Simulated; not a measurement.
# NaAg, r2SCAN: a self-consistent calculation at fixed positions

Program: an electronic-structure code (development build), plane waves with its own PAW datasets. The cell is a known structure type with other elements put in, then strained and with its atoms displaced. It was generated, and needn't be a real material.

## Input

Lengths are in Å, energies in eV and positions fractional. Keys for the starting density, mixing and convergence are left out.

```yaml
crystal:
  lattice:
    - [3.486358, -0.010622, 0.010145]
    - [-0.010622, 3.519256, -0.015639]
    - [0.010145, -0.015639, 3.500326]
  atoms:
    - { symbol: Na, position: [0.552058, 0.525232, 0.517248] }
    - { symbol: Ag, position: [0.01938, 0.10818, 0.94672] }
kpoints:
  mp_grid: { grid: [5, 5, 5], shift: [0.5, 0.5, 0.5] }
magnetization:
  spin_polarized: false
scf:
  occupations: { method: fermi_dirac }
  lower_state_search: "off"
hamiltonian:
  pseudopotentials: { kind: paw }
  xc: r2scan
basis:
  ecutwfc: 500
```

## Result

- Free energy: -9092.2340 eV per cell, -4546.1170 eV per atom (its zero depends on the PAW datasets)
- Energy extrapolated to zero smearing: -9092.2233 eV per cell
- Valence electrons: 28
- k-points at the start of the run: 63
- Spin: not polarised

Electrons near each atom are the smooth valence density's integral over a sphere (radii in Å: Na 1.40, Ag 1.40). The spheres may overlap, only waves up to 11 Å⁻¹ are summed, and the values aren't ionic charges.

| Atom | Electrons |
|---|---|
| Na 1 | 8.39 |
| Ag 2 | 18.01 |

Long-wave Fourier components of the smooth valence density, as its integral over the cell times exp(-iG·r), in electrons:

| h k l | d, Å | Re | Im |
|---|---|---|---|
| 0 1 0 | 3.519 | 3.94 | -7.72 |
| 0 0 1 | 3.500 | 6.21 | 5.37 |
| 1 0 0 | 3.486 | 7.20 | 0.57 |
| 0 1 -1 | 2.493 | 11.8 | -9.49 |
| 1 -1 0 | 2.484 | 15.1 | 4.69 |
| 1 0 1 | 2.477 | 16.0 | -0.29 |
| 0 1 1 | 2.471 | 16.0 | -5.23 |
| 1 1 0 | 2.469 | 12.8 | -10.5 |
| 1 0 -1 | 2.463 | 15.5 | -6.03 |
| 1 -1 1 | 2.036 | 0.15 | 8.15 |
| 1 1 -1 | 2.020 | -1.44 | -5.71 |
| 1 -1 -1 | 2.016 | 2.88 | 2.20 |
| 1 1 1 | 2.016 | 3.10 | -0.80 |
| 0 2 0 | 1.760 | 5.99 | -8.25 |

This state isn't known to be the ground state.
